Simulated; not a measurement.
# Rh6Ge2, r2SCAN with spin-orbit coupling: a self-consistent calculation at fixed positions

Program: an electronic-structure code (development build), plane waves with its own PAW datasets. The cell is a known structure type with other elements put in, then strained and with its atoms displaced. It was generated, and needn't be a real material.

## Input

Lengths are in Å, energies in eV and positions fractional. Keys for the starting density, mixing and convergence are left out.

```yaml
crystal:
  lattice:
    - [2.668955, 4.644464, -0.003423]
    - [-2.751023, 4.691846, -0.004484]
    - [0.000854, -0.003673, 4.263975]
  atoms:
    - { symbol: Rh, position: [0.820578, 0.892872, 0.302605] }
    - { symbol: Rh, position: [0.18881, 0.687993, 0.751195] }
    - { symbol: Rh, position: [0.305934, 0.840792, 0.276671] }
    - { symbol: Rh, position: [0.181175, 0.145759, 0.714778] }
    - { symbol: Rh, position: [0.813243, 0.337765, 0.301527] }
    - { symbol: Rh, position: [0.626465, 0.216501, 0.737778] }
    - { symbol: Ge, position: [0.266671, 0.37864, 0.27601] }
    - { symbol: Ge, position: [0.686208, 0.640396, 0.760925] }
kpoints:
  mp_grid: { grid: [4, 4, 4], shift: [0.5, 0.0, 0.0] }
magnetization:
  noncollinear: true
  spin_orbit: true
scf:
  occupations: { method: fermi_dirac }
hamiltonian:
  pseudopotentials: { kind: paw_fr }
  xc: r2scan
basis:
  ecutwfc: 500
```

## Result

- Free energy: -47049.4459 eV per cell, -5881.1807 eV per atom (its zero depends on the PAW datasets)
- Energy extrapolated to zero smearing: -47049.3424 eV per cell
- Valence electrons: 130
- k-points at the start of the run: 32
- Spin: spinor wavefunctions, with every site's spin moment under 0.01 μB

Electrons near each atom are the smooth valence density's integral over a sphere (radii in Å: Rh 1.40, Ge 1.40). The spheres may overlap, only waves up to 11 Å⁻¹ are summed, and the values aren't ionic charges.

| Atom | Electrons |
|---|---|
| Rh 1 | 16.63 |
| Rh 2 | 16.80 |
| Rh 3 | 16.75 |
| Rh 4 | 16.74 |
| Rh 5 | 16.82 |
| Rh 6 | 16.77 |
| Ge 7 | 13.36 |
| Ge 8 | 13.29 |

Long-wave Fourier components of the smooth valence density, as its integral over the cell times exp(-iG·r), in electrons:

| h k l | d, Å | Re | Im |
|---|---|---|---|
| 0 1 0 | 4.723 | 1.29 | -2.29 |
| 1 1 0 | 4.668 | 11.9 | -0.96 |
| 1 0 0 | 4.652 | 2.08 | -4.13 |
| 0 0 1 | 4.264 | -15.8 | 1.38 |
| 0 1 -1 | 3.167 | -4.61 | 6.90 |
| 0 1 1 | 3.163 | -1.28 | 0.55 |
| 1 1 -1 | 3.151 | -2.96 | 0.42 |
| 1 1 1 | 3.146 | 1.04 | 0.54 |
| 1 0 -1 | 3.144 | -5.17 | 5.73 |
| 1 0 1 | 3.142 | -0.39 | -7.77 |
| 1 2 0 | 2.719 | 0.62 | 5.33 |
| 1 -1 0 | 2.710 | -3.24 | -3.37 |
| 2 1 0 | 2.678 | -2.87 | 0.16 |
| 0 2 0 | 2.361 | -22.4 | 6.02 |

This state isn't known to be the ground state.
